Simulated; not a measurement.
# ThSe, PBE: a self-consistent calculation at fixed positions

Program: an electronic-structure code (development build), plane waves with its own PAW datasets. The cell matches entry 1536157 of the Crystallography Open Database, at 0.988 times its volume per atom.

## Input

Lengths are in Å, energies in eV and positions fractional. Keys for the starting density, mixing and convergence are left out.

```yaml
crystal:
  lattice:
    - [0.0, 2.919988, 2.919988]
    - [2.919988, 0.0, 2.919988]
    - [2.919988, 2.919988, 0.0]
  atoms:
    - { symbol: Th, position: [0.5, 0.5, 0.5] }
    - { symbol: Se, position: [0.0, 0.0, 0.0] }
kpoints:
  mp_grid: { grid: [5, 5, 5], shift: [0.0, 0.0, 0.0] }
magnetization:
  spin_polarized: false
scf:
  occupations: { method: fermi_dirac }
  lower_state_search: "off"
hamiltonian:
  pseudopotentials: { kind: paw }
  xc: pbe
basis:
  ecutwfc: 420
```

## Result

- Free energy: -18705.7678 eV per cell, -9352.8839 eV per atom (its zero depends on the PAW datasets)
- Energy extrapolated to zero smearing: -18705.7344 eV per cell
- Valence electrons: 28
- k-points at the start of the run: 10
- Spin: not polarised

Electrons near each atom are the smooth valence density's integral over a sphere (radii in Å: Th 1.40, Se 1.40). The spheres may overlap, only waves up to 11 Å⁻¹ are summed, and the values aren't ionic charges.

| Atom | Electrons |
|---|---|
| Th 1 | 8.68 |
| Se 2 | 15.39 |

Long-wave Fourier components of the smooth valence density, as its integral over the cell times exp(-iG·r), in electrons:

| h k l | d, Å | Re | Im |
|---|---|---|---|
| 1 1 1 | 3.372 | 6.94 | 0.00 |
| 0 0 1 | 3.372 | 6.94 | 0.00 |
| 0 1 0 | 3.372 | 6.94 | 0.00 |
| 1 0 0 | 3.372 | 6.94 | 0.00 |
| 0 1 1 | 2.920 | 14.3 | 0.00 |
| 1 0 1 | 2.920 | 14.3 | 0.00 |
| 1 1 0 | 2.920 | 14.3 | 0.00 |
| 0 1 -1 | 2.065 | 9.27 | 0.00 |
| 1 0 -1 | 2.065 | 9.27 | 0.00 |
| 1 1 2 | 2.065 | 9.27 | 0.00 |
| 1 2 1 | 2.065 | 9.27 | 0.00 |
| 1 -1 0 | 2.065 | 9.27 | 0.00 |
| 2 1 1 | 2.065 | 9.27 | 0.00 |
| 0 1 2 | 1.761 | 6.34 | 0.00 |

This state isn't known to be the ground state.
